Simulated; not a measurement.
# Cl11Ga, PBE: a self-consistent calculation at fixed positions

Program: an electronic-structure code (development build), plane waves with its own PAW datasets. The cell is a known structure type with other elements put in, then strained and with its atoms displaced. It was generated, and needn't be a real material.

## Input

Lengths are in Å, energies in eV and positions fractional. Keys for the starting density, mixing and convergence are left out.

```yaml
crystal:
  lattice:
    - [6.797565, -0.032224, 0.073728]
    - [0.966633, 6.707093, 0.080705]
    - [1.012359, 0.148735, 7.459056]
  atoms:
    - { symbol: Cl, position: [0.524875, 0.232584, 0.923165] }
    - { symbol: Cl, position: [0.504601, 0.731569, 0.095516] }
    - { symbol: Cl, position: [0.842851, 0.186852, 0.497577] }
    - { symbol: Cl, position: [0.176797, 0.795175, 0.500839] }
    - { symbol: Cl, position: [0.707312, 0.716732, 0.444269] }
    - { symbol: Cl, position: [0.313376, 0.254741, 0.583522] }
    - { symbol: Ga, position: [0.025599, 0.490748, 0.502258] }
    - { symbol: Cl, position: [0.014148, 0.024475, 0.953935] }
    - { symbol: Cl, position: [0.630046, 0.225638, 0.171162] }
    - { symbol: Cl, position: [0.392409, 0.752316, 0.811135] }
    - { symbol: Cl, position: [0.083764, 0.461129, 0.232831] }
    - { symbol: Cl, position: [0.899421, 0.537933, 0.766342] }
kpoints:
  mp_grid: { grid: [3, 3, 3], shift: [0.0, 0.5, 0.5] }
magnetization:
  spin_polarized: false
scf:
  occupations: { method: gaussian, width: 0.0215 }
  lower_state_search: "off"
hamiltonian:
  pseudopotentials: { kind: paw }
  xc: pbe
basis:
  ecutwfc: 420
```

## Result

- Free energy: -15656.3164 eV per cell, -1304.6930 eV per atom (its zero depends on the PAW datasets)
- Energy extrapolated to zero smearing: -15656.3117 eV per cell
- Valence electrons: 90
- k-points at the start of the run: 14
- Spin: not polarised

Electrons near each atom are the smooth valence density's integral over a sphere (radii in Å: Cl 1.28, Ga 1.40). The spheres may overlap, only waves up to 11 Å⁻¹ are summed, and the values aren't ionic charges.

| Atom | Electrons |
|---|---|
| Cl 1 | 6.07 |
| Cl 2 | 5.92 |
| Cl 3 | 6.00 |
| Cl 4 | 6.03 |
| Cl 5 | 6.00 |
| Cl 6 | 6.04 |
| Ga 7 | 12.59 |
| Cl 8 | 5.87 |
| Cl 9 | 6.02 |
| Cl 10 | 5.86 |
| Cl 11 | 6.26 |
| Cl 12 | 6.22 |

Long-wave Fourier components of the smooth valence density, as its integral over the cell times exp(-iG·r), in electrons:

| h k l | d, Å | Re | Im |
|---|---|---|---|
| 0 0 1 | 7.446 | -12.5 | 2.55 |
| 0 1 0 | 6.709 | -13.9 | -1.46 |
| 1 0 0 | 6.667 | 9.17 | -0.29 |
| 1 0 1 | 5.352 | -14.8 | 3.32 |
| 1 1 0 | 5.077 | -7.76 | -1.07 |
| 0 1 1 | 5.063 | 11.1 | 0.18 |
| 0 1 -1 | 4.909 | 14.8 | -3.00 |
| 1 0 -1 | 4.654 | -23.3 | 1.73 |
| 1 1 1 | 4.474 | 19.4 | -0.57 |
| 1 -1 0 | 4.444 | -16.6 | 2.70 |
| 1 1 -1 | 3.962 | 11.4 | -1.71 |
| 1 -1 1 | 3.944 | 14.9 | 0.29 |
| 0 0 2 | 3.723 | 17.8 | 0.05 |
| 1 -1 -1 | 3.700 | 1.74 | -3.21 |

This state isn't known to be the ground state.
